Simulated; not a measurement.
# Rh2As4, a composed functional: a self-consistent calculation at fixed positions

Program: an electronic-structure code (development build), plane waves with its own PAW datasets. The cell is a known structure type with other elements put in, at an estimated volume. It was generated, and needn't be a real material.

## Input

Lengths are in Å, energies in eV and positions fractional. Keys for the starting density, mixing and convergence are left out.

```yaml
crystal:
  lattice:
    - [4.894474, 0.0, 0.0]
    - [0.0, 5.960865, 0.0]
    - [0.0, 0.0, 3.6455]
  atoms:
    - { symbol: Rh, position: [0.0, 0.0, 0.0] }
    - { symbol: Rh, position: [0.5, 0.5, 0.5] }
    - { symbol: As, position: [0.2017, 0.3691, 0.0] }
    - { symbol: As, position: [0.7983, 0.6309, 0.0] }
    - { symbol: As, position: [0.7017, 0.1309, 0.5] }
    - { symbol: As, position: [0.2983, 0.8691, 0.5] }
kpoints:
  mp_grid: { grid: [3, 2, 3], shift: [0, 0, 0] }
magnetization:
  spin_polarized: false
scf:
  occupations: { method: fermi_dirac }
hamiltonian:
  pseudopotentials: { kind: paw }
  xc:
    exchange: pbe
    correlation: pbe
    exx: { coeff: 0.269, omega: 0.119 }
basis:
  ecutwfc: 420
```

## Result

The hybrid ran on the mesh above. Its free energy and density were then corrected to a 4×3×5 mesh, by adding the change that a PBE run showed between the two meshes.

- Free energy: -32242.5794 eV per cell, -5373.7632 eV per atom (its zero depends on the PAW datasets)
- Valence electrons: 94
- k-points at the start of the run: 8
- Spin: not polarised

Electrons near each atom are the smooth valence density's integral over a sphere (radii in Å: Rh 1.40, As 1.40). The spheres may overlap, only waves up to 11 Å⁻¹ are summed, and the values aren't ionic charges.

| Atom | Electrons |
|---|---|
| Rh 1 | 16.69 |
| Rh 2 | 16.69 |
| As 3 | 14.19 |
| As 4 | 14.19 |
| As 5 | 14.19 |
| As 6 | 14.19 |

Long-wave Fourier components of the smooth valence density, as the integral over the cell of the density times exp(-iG·r), in electrons:

| h k l | d, Å | Re | Im |
|---|---|---|---|
| 1 1 0 | 3.783 | 15.9 | 0.00 |
| 1 -1 0 | 3.783 | 15.9 | 0.00 |
| 0 1 1 | 3.110 | -5.73 | 0.00 |
| 0 1 -1 | 3.110 | -5.73 | 0.00 |
| 0 2 0 | 2.980 | 18.4 | 0.00 |
| 1 0 1 | 2.924 | 32.8 | 0.00 |
| 1 0 -1 | 2.924 | 32.8 | 0.00 |
| 1 1 1 | 2.625 | -25.4 | 0.00 |
| 1 1 -1 | 2.625 | -25.4 | 0.00 |
| 1 -1 1 | 2.625 | 25.4 | 0.00 |
| 1 -1 -1 | 2.625 | 25.4 | 0.00 |
| 1 2 0 | 2.546 | 33.7 | 0.00 |
| 1 -2 0 | 2.546 | -33.7 | 0.00 |
| 2 0 0 | 2.447 | -10.8 | 0.00 |

This state isn't known to be the ground state.
